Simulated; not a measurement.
# Li2Eu2P2Se8Lu, r2SCAN: a self-consistent calculation at fixed positions

Program: an electronic-structure code (development build), plane waves with its own PAW datasets. The cell is a crystal's, with a point defect. It was generated, and needn't be a real material.

## Input

Lengths are in Å, energies in eV and positions fractional. Keys for the starting density, mixing and convergence are left out.

```yaml
crystal:
  lattice:
    - [-10.780982, -0.043932, 0.175029]
    - [-0.075475, -5.308445, 3.300513]
    - [-0.032143, 5.312989, 3.307803]
  atoms:
    - { symbol: Li, position: [0.510073, 0.634783, 0.599871] }
    - { symbol: Li, position: [0.996042, 0.598156, 0.586576] }
    - { symbol: Eu, position: [0.502739, 0.103266, 0.105365] }
    - { symbol: Eu, position: [0.014967, 0.084903, 0.119552] }
    - { symbol: P, position: [0.25297, 0.410513, 0.872902] }
    - { symbol: P, position: [0.759434, 0.841489, 0.39826] }
    - { symbol: Se, position: [0.763741, 0.94248, 0.789389] }
    - { symbol: Se, position: [0.253595, 0.783271, 0.918541] }
    - { symbol: Se, position: [0.247644, 0.454518, 0.218027] }
    - { symbol: Se, position: [0.767254, 0.202623, 0.405896] }
    - { symbol: Se, position: [0.581283, 0.699174, 0.220223] }
    - { symbol: Se, position: [0.415887, 0.187124, 0.675217] }
    - { symbol: Se, position: [0.916528, 0.64321, 0.181307] }
    - { symbol: Se, position: [0.081394, 0.237149, 0.649264] }
    - { symbol: Lu, position: [0.743452, 0.591713, 0.830845] }
kpoints:
  mp_grid: { grid: [2, 3, 3], shift: [0.5, 0.5, 0.0] }
magnetization:
  spin_polarized: false
scf:
  occupations: { method: gaussian, width: 0.0199 }
  lower_state_search: standard
hamiltonian:
  pseudopotentials: { kind: paw }
  xc: r2scan
total_charge: 1
basis:
  ecutwfc: 500
```

## Result

- Free energy: -78062.6753 eV per cell, -5204.1784 eV per atom (its zero depends on the PAW datasets)
- Energy extrapolated to zero smearing: -78062.6723 eV per cell
- Valence electrons: 202
- k-points at the start of the run: 9
- Spin: not polarised

Electrons near each atom are the smooth valence density's integral over a sphere (radii in Å: Li 1.40, Eu 1.40, P 1.39, Se 1.40, Lu 1.40). The spheres may overlap, only waves up to 11 Å⁻¹ are summed, and the values aren't ionic charges.

| Atom | Electrons |
|---|---|
| Li 1 | 2.43 |
| Li 2 | 2.45 |
| Eu 3 | 14.63 |
| Eu 4 | 14.65 |
| P 5 | 5.14 |
| P 6 | 5.11 |
| Se 7 | 15.39 |
| Se 8 | 15.10 |
| Se 9 | 15.22 |
| Se 10 | 15.22 |
| Se 11 | 15.16 |
| Se 12 | 15.08 |
| Se 13 | 15.23 |
| Se 14 | 15.04 |
| Lu 15 | 23.09 |

Long-wave Fourier components of the smooth valence density, as its integral over the cell times exp(-iG·r), in electrons:

| h k l | d, Å | Re | Im |
|---|---|---|---|
| 1 0 0 | 10.776 | 2.03 | 22.7 |
| 0 0 1 | 5.613 | 28.0 | 0.46 |
| 0 1 0 | 5.605 | 0.23 | -0.44 |
| 2 0 0 | 5.388 | -24.1 | 1.62 |
| 0 1 -1 | 5.311 | -4.57 | 25.4 |
| 1 1 0 | 5.039 | -28.5 | -0.67 |
| 1 0 1 | 5.027 | -4.81 | -8.91 |
| 1 0 -1 | 4.931 | 1.27 | -4.85 |
| 1 -1 0 | 4.909 | 19.0 | 7.05 |
| 1 1 -1 | 4.779 | -15.1 | 7.88 |
| 1 -1 1 | 4.748 | 19.7 | -4.39 |
| 2 1 0 | 3.948 | 26.3 | -21.8 |
| 2 0 1 | 3.933 | -7.12 | -30.4 |
| 2 0 -1 | 3.843 | -0.95 | 29.9 |

This state isn't known to be the ground state.
